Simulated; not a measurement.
# Gd2N2, a composed functional: a self-consistent calculation at fixed positions

Program: an electronic-structure code (development build), plane waves with its own PAW datasets. The cell is strained, with displaced atoms. It was generated, and needn't be a real material.

## Input

Lengths are in Å, energies in eV and positions fractional. Keys for the starting density, mixing and convergence are left out.

```yaml
crystal:
  lattice:
    - [-2.45155, 4.987774, 2.511895]
    - [2.537232, 0.013899, 2.569781]
    - [2.54308, 2.535627, 0.008051]
  atoms:
    - { symbol: Gd, position: [0.012292, 0.889226, 0.058714], spin: 7.0 }
    - { symbol: Gd, position: [0.475376, 0.478779, 1.9e-05], spin: 7.0 }
    - { symbol: "N", position: [0.290836, 0.722321, 0.501567] }
    - { symbol: "N", position: [0.712128, 0.22146, 0.472625] }
kpoints:
  mp_grid: { grid: [2, 4, 4], shift: [0, 0, 0] }
magnetization:
  spin_polarized: true
scf:
  occupations: { method: fermi_dirac }
hamiltonian:
  pseudopotentials: { kind: paw }
  xc:
    exchange: hjs_pbesol
    correlation: pbesol
    exx: { coeff: 0.184, omega: 0.216 }
basis:
  ecutwfc: 420
```

## Result

The hybrid ran on the mesh above. Its free energy and density were then corrected to a 3×6×6 mesh, by adding the change that a PBEsol run showed between the two meshes.

- Free energy: -19264.8401 eV per cell, -4816.2100 eV per atom (its zero depends on the PAW datasets)
- Valence electrons: 46
- k-points at the start of the run: 20
- Spin: collinear
- Total spin moment of the cell: about 14.0 μB

Electrons near each atom are the smooth valence density's integral over a sphere (radii in Å: Gd 1.40, N 1.02). The spheres may overlap, only waves up to 11 Å⁻¹ are summed, and the values aren't ionic charges. The spin moments are the program's own, from other spheres that don't overlap.

| Atom | Electrons | Spin moment, μB |
|---|---|---|
| Gd 1 | 15.67 | 6.98 |
| Gd 2 | 15.94 | 6.80 |
| N 3 | 4.87 | -0.14 |
| N 4 | 4.70 | -0.18 |

Long-wave Fourier components of the smooth valence density, as its integral over the cell times exp(-iG·r), in electrons:

| h k l | d, Å | Re | Im |
|---|---|---|---|
| 1 0 0 | 5.753 | -2.24 | -3.41 |
| 0 1 0 | 3.083 | -2.42 | 5.44 |
| 0 1 1 | 3.066 | -1.17 | 1.79 |
| 1 0 1 | 3.053 | 1.45 | -5.99 |
| 1 1 1 | 2.943 | 13.4 | 3.86 |
| 0 0 1 | 2.930 | 12.9 | -4.25 |
| 1 -1 0 | 2.921 | 10.9 | -5.65 |
| 2 0 0 | 2.877 | 13.5 | 1.67 |
| 1 1 0 | 2.551 | 21.6 | 8.63 |
| 1 -1 -1 | 2.518 | 22.5 | -4.81 |
| 2 0 1 | 2.511 | 20.8 | -1.42 |
| 2 1 1 | 2.325 | 3.40 | -1.36 |
| 1 0 -1 | 2.319 | 0.53 | 1.03 |
| 2 -1 0 | 2.296 | -0.23 | -7.77 |

This state isn't known to be the ground state.
